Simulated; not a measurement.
# Si4Co2Tb2, PBE +U: a self-consistent calculation at fixed positions

Program: an electronic-structure code (development build), plane waves with its own PAW datasets. The cell matches entry 1534004 of the Crystallography Open Database, at 0.997 times its volume per atom.

## Input

Lengths are in Å, energies in eV and positions fractional. Keys for the starting density, mixing and convergence are left out.

```yaml
crystal:
  lattice:
    - [2.01243215, 8.13464133, 0.0]
    - [2.01243215, -8.13464133, 0.0]
    - [0.0, 0.0, -3.96292793]
  atoms:
    - { symbol: Si, position: [0.7502, 0.2498, 0.75] }
    - { symbol: Si, position: [0.2498, 0.7502, 0.25] }
    - { symbol: Co, position: [0.3246, 0.6754, 0.75], spin: 3.0 }
    - { symbol: Co, position: [0.6754, 0.3246, 0.25], spin: -3.0 }
    - { symbol: Tb, position: [0.1054, 0.8946, 0.75], spin: 6.0 }
    - { symbol: Tb, position: [0.8946, 0.1054, 0.25], spin: -6.0 }
    - { symbol: Si, position: [0.4478, 0.5522, 0.75] }
    - { symbol: Si, position: [0.5522, 0.4478, 0.25] }
kpoints:
  mp_grid: { grid: [5, 5, 5], shift: [0.0, 0.0, 0.5] }
magnetization:
  spin_polarized: true
scf:
  occupations: { method: fermi_dirac }
hamiltonian:
  pseudopotentials: { kind: paw }
  xc: pbe
  hubbard:
    projectors: all-electron-ortho-atomic
    sites: [{ species: Tb, l: f, u_eff: 7.03 }]
basis:
  ecutwfc: 420
```

## Result

- Free energy: -32687.7305 eV per cell, -4085.9663 eV per atom (its zero depends on the PAW datasets)
- Energy extrapolated to zero smearing: -32687.6673 eV per cell
- Valence electrons: 88
- k-points at the start of the run: 27
- Spin: collinear
- Total spin moment of the cell: about 0.0 μB

Electrons near each atom are the smooth valence density's integral over a sphere (radii in Å: Si 1.40, Co 1.39, Tb 1.40). The spheres may overlap, only waves up to 11 Å⁻¹ are summed, and the values aren't ionic charges. The spin moments are the program's own, from other spheres that don't overlap.

| Atom | Electrons | Spin moment, μB |
|---|---|---|
| Si 1 | 3.68 | 0.00 |
| Si 2 | 3.68 | 0.00 |
| Co 3 | 17.47 | 0.01 |
| Co 4 | 17.47 | -0.01 |
| Tb 5 | 16.77 | 6.06 |
| Tb 6 | 16.77 | -6.06 |
| Si 7 | 3.82 | 0.01 |
| Si 8 | 3.82 | -0.01 |

Long-wave Fourier components of the smooth valence density, as its integral over the cell times exp(-iG·r), in electrons:

| h k l | d, Å | Re | Im |
|---|---|---|---|
| 1 -1 0 | 8.135 | -12.1 | 0.00 |
| 2 -2 0 | 4.067 | -28.4 | 0.00 |
| 0 1 0 | 3.907 | 5.16 | 0.00 |
| 1 0 0 | 3.907 | 5.16 | 0.00 |
| 1 -1 1 | 3.563 | 0.94 | 0.00 |
| 1 -1 -1 | 3.563 | -0.94 | 0.00 |
| 1 -2 0 | 3.232 | 14.7 | 0.00 |
| 2 -1 0 | 3.232 | 14.7 | 0.00 |
| 2 -2 1 | 2.838 | 32.0 | 0.00 |
| 2 -2 -1 | 2.838 | -32.0 | 0.00 |
| 0 1 1 | 2.782 | -33.7 | 0.00 |
| 0 1 -1 | 2.782 | 33.7 | 0.00 |
| 1 0 1 | 2.782 | 33.7 | 0.00 |
| 1 0 -1 | 2.782 | -33.7 | 0.00 |

This state isn't known to be the ground state. An open f shell has many self-consistent states, and a run often ends in a higher one.
